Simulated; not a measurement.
# EuF3Rb, PBEsol +U with spin-orbit coupling: a self-consistent calculation at fixed positions

Program: an electronic-structure code (development build), plane waves with its own PAW datasets. The cell is a known structure type with other elements put in, at an estimated volume. It was generated, and needn't be a real material.

## Input

Lengths are in Å, energies in eV and positions fractional. Keys for the starting density, mixing and convergence are left out.

```yaml
crystal:
  lattice:
    - [4.8955115, 0.0, 0.0]
    - [0.0, 4.8955115, 0.0]
    - [0.0, 0.0, 4.8955115]
  atoms:
    - { symbol: Eu, position: [0.0, 0.0, 0.0] }
    - { symbol: F, position: [0.5, 0.0, 0.0] }
    - { symbol: F, position: [0.0, 0.5, 0.0] }
    - { symbol: F, position: [0.0, 0.0, 0.5] }
    - { symbol: Rb, position: [0.5, 0.5, 0.5] }
kpoints:
  mp_grid: { grid: [4, 4, 4], shift: [0.5, 0.5, 0.5] }
magnetization:
  noncollinear: true
  spin_orbit: true
scf:
  occupations: { method: fermi_dirac, width: 0.0313 }
hamiltonian:
  pseudopotentials: { kind: paw_fr }
  xc: pbesol
  hubbard:
    projectors: all-electron-ortho-atomic
    sites: [{ species: Eu, l: f, u_eff: 2.14 }]
basis:
  ecutwfc: 420
```

## Result

- Free energy: -14293.5474 eV per cell, -2858.7095 eV per atom (its zero depends on the PAW datasets)
- Energy extrapolated to zero smearing: -14293.5271 eV per cell
- Valence electrons: 47
- k-points at the start of the run: 32 (the crystal's symmetry wasn't imposed)
- Spin: spinor wavefunctions, with every site's spin moment under 0.01 μB

Electrons near each atom are the smooth valence density's integral over a sphere (radii in Å: Eu 1.40, F 0.96, Rb 1.40). The spheres may overlap, only waves up to 11 Å⁻¹ are summed, and the values aren't ionic charges.

| Atom | Electrons |
|---|---|
| Eu 1 | 14.72 |
| F 2 | 6.66 |
| F 3 | 6.66 |
| F 4 | 6.66 |
| Rb 5 | 7.42 |

Eigenvalues of the Hubbard occupation matrices (spin and orbital together):

- Eu 1 4f: 0.01 0.01 0.01 0.01 0.01 0.01 0.36 0.36 1.00 1.00 1.00 1.00 1.00 1.00

Long-wave Fourier components of the smooth valence density, as its integral over the cell times exp(-iG·r), in electrons:

| h k l | d, Å | Re | Im |
|---|---|---|---|
| 0 0 1 | 4.896 | 13.3 | 0.00 |
| 0 1 0 | 4.896 | 13.3 | 0.00 |
| 1 0 0 | 4.896 | 13.3 | 0.00 |
| 0 1 1 | 3.462 | 9.83 | 0.00 |
| 0 1 -1 | 3.462 | 9.83 | 0.00 |
| 1 0 1 | 3.462 | 9.83 | 0.00 |
| 1 0 -1 | 3.462 | 9.83 | 0.00 |
| 1 1 0 | 3.462 | 9.83 | 0.00 |
| 1 -1 0 | 3.462 | 9.83 | 0.00 |
| 1 1 1 | 2.826 | -10.6 | 0.00 |
| 1 1 -1 | 2.826 | -10.6 | 0.00 |
| 1 -1 1 | 2.826 | -10.6 | 0.00 |
| 1 -1 -1 | 2.826 | -10.6 | 0.00 |
| 0 0 2 | 2.448 | 25.5 | 0.00 |

A later search on this cell and these settings reached a state 1287 meV per atom lower, so the state above isn't the ground state.
